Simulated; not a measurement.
# Eu2O4N, PBE: a self-consistent calculation at fixed positions

Program: an electronic-structure code (development build), plane waves with its own PAW datasets. The cell is a crystal's, with a point defect. It was generated, and needn't be a real material.

## Input

Lengths are in Å, energies in eV and positions fractional. Keys for the starting density, mixing and convergence are left out.

```yaml
crystal:
  lattice:
    - [-2.886096, 5.823278, 2.874383]
    - [2.962837, 0.000202, 2.95072]
    - [2.95086, 2.937931, 0.012179]
  atoms:
    - { symbol: Eu, position: [0.974511, 0.024363, 0.04114] }
    - { symbol: Eu, position: [0.520555, 0.454535, 0.01477] }
    - { symbol: O, position: [0.093909, 0.347498, 0.248286] }
    - { symbol: O, position: [0.621222, 0.876663, 0.286729] }
    - { symbol: O, position: [0.389841, 0.103286, 0.746595] }
    - { symbol: O, position: [0.852031, 0.666561, 0.774224] }
    - { symbol: "N", position: [0.19582, 0.754771, 0.486539] }
kpoints:
  mp_grid: { grid: [3, 5, 5], shift: [0.5, 0.5, 0.0] }
magnetization:
  spin_polarized: false
scf:
  occupations: { method: fermi_dirac }
  lower_state_search: "off"
hamiltonian:
  pseudopotentials: { kind: paw }
  xc: pbe
basis:
  ecutwfc: 420
```

## Result

- Free energy: -20173.1008 eV per cell, -2881.8715 eV per atom (its zero depends on the PAW datasets)
- Energy extrapolated to zero smearing: -20172.3998 eV per cell
- Valence electrons: 63
- k-points at the start of the run: 38
- Spin: not polarised

Electrons near each atom are the smooth valence density's integral over a sphere (radii in Å: Eu 1.40, O 0.95, N 1.02). The spheres may overlap, only waves up to 11 Å⁻¹ are summed, and the values aren't ionic charges.

| Atom | Electrons |
|---|---|
| Eu 1 | 14.64 |
| Eu 2 | 14.61 |
| O 3 | 5.44 |
| O 4 | 5.54 |
| O 5 | 5.42 |
| O 6 | 5.53 |
| N 7 | 4.17 |

Long-wave Fourier components of the smooth valence density, as its integral over the cell times exp(-iG·r), in electrons:

| h k l | d, Å | Re | Im |
|---|---|---|---|
| 1 0 0 | 6.686 | 1.07 | 1.58 |
| 0 1 1 | 3.562 | -3.69 | -9.46 |
| 0 1 0 | 3.552 | 2.64 | -0.34 |
| 1 0 1 | 3.541 | -0.02 | 3.04 |
| 1 1 1 | 3.402 | 15.8 | -3.63 |
| 1 -1 0 | 3.401 | 17.0 | -1.74 |
| 0 0 1 | 3.383 | 16.7 | -3.90 |
| 2 0 0 | 3.343 | 18.8 | -1.52 |
| 1 -1 -1 | 2.937 | 3.15 | 0.52 |
| 1 1 0 | 2.925 | 4.26 | 1.17 |
| 2 0 1 | 2.925 | 3.23 | -1.30 |
| 2 -1 0 | 2.689 | 0.06 | 13.7 |
| 2 1 1 | 2.684 | -4.81 | 3.30 |
| 1 0 -1 | 2.675 | -0.16 | 7.73 |

This state isn't known to be the ground state.
